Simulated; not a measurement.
# Si2Ru2Sm2, r2SCAN: a self-consistent calculation at fixed positions

Program: an electronic-structure code (development build), plane waves with its own PAW datasets. The cell is strained, with displaced atoms. It was generated, and needn't be a real material.

## Input

Lengths are in Å, energies in eV and positions fractional. Keys for the starting density, mixing and convergence are left out.

```yaml
crystal:
  lattice:
    - [4.183204, 0.001242, 0.001959]
    - [0.001242, 4.204087, -0.008518]
    - [0.003131, -0.013615, 6.666943]
  atoms:
    - { symbol: Si, position: [0.317381, 0.213558, 0.154722] }
    - { symbol: Si, position: [0.846168, 0.707208, 0.828619] }
    - { symbol: Ru, position: [0.7525, 0.25444, 0.987116] }
    - { symbol: Ru, position: [0.285841, 0.740493, 0.983834] }
    - { symbol: Sm, position: [0.238971, 0.272039, 0.660166] }
    - { symbol: Sm, position: [0.798457, 0.758223, 0.36151] }
kpoints:
  mp_grid: { grid: [4, 4, 3], shift: [0.0, 0.5, 0.5] }
magnetization:
  spin_polarized: false
scf:
  occupations: { method: fermi_dirac }
  lower_state_search: standard
hamiltonian:
  pseudopotentials: { kind: paw }
  xc: r2scan
basis:
  ecutwfc: 500
```

## Result

- Free energy: -29568.7870 eV per cell, -4928.1312 eV per atom (its zero depends on the PAW datasets)
- Energy extrapolated to zero smearing: -29568.6295 eV per cell
- Valence electrons: 72
- k-points at the start of the run: 24
- Spin: not polarised

Electrons near each atom are the smooth valence density's integral over a sphere (radii in Å: Si 1.40, Ru 1.40, Sm 1.40). The spheres may overlap, only waves up to 11 Å⁻¹ are summed, and the values aren't ionic charges.

| Atom | Electrons |
|---|---|
| Si 1 | 4.06 |
| Si 2 | 4.34 |
| Ru 3 | 15.63 |
| Ru 4 | 15.64 |
| Sm 5 | 13.84 |
| Sm 6 | 13.71 |

Long-wave Fourier components of the smooth valence density, as its integral over the cell times exp(-iG·r), in electrons:

| h k l | d, Å | Re | Im |
|---|---|---|---|
| 0 0 1 | 6.667 | 15.8 | 3.94 |
| 0 1 0 | 4.204 | -2.16 | 0.06 |
| 1 0 0 | 4.183 | 2.00 | -0.38 |
| 0 1 -1 | 3.563 | -13.7 | 1.08 |
| 0 1 1 | 3.550 | 12.5 | -3.77 |
| 1 0 1 | 3.545 | 8.99 | -1.23 |
| 1 0 -1 | 3.542 | -18.1 | -0.21 |
| 0 0 2 | 3.333 | 13.6 | 4.47 |
| 1 1 0 | 2.966 | 0.42 | 2.20 |
| 1 -1 0 | 2.964 | -0.70 | 0.52 |
| 1 1 -1 | 2.712 | 23.8 | -4.17 |
| 1 -1 1 | 2.712 | -28.5 | 1.17 |
| 1 1 1 | 2.708 | 27.2 | -3.06 |
| 1 -1 -1 | 2.705 | -22.6 | 3.14 |

This state isn't known to be the ground state.
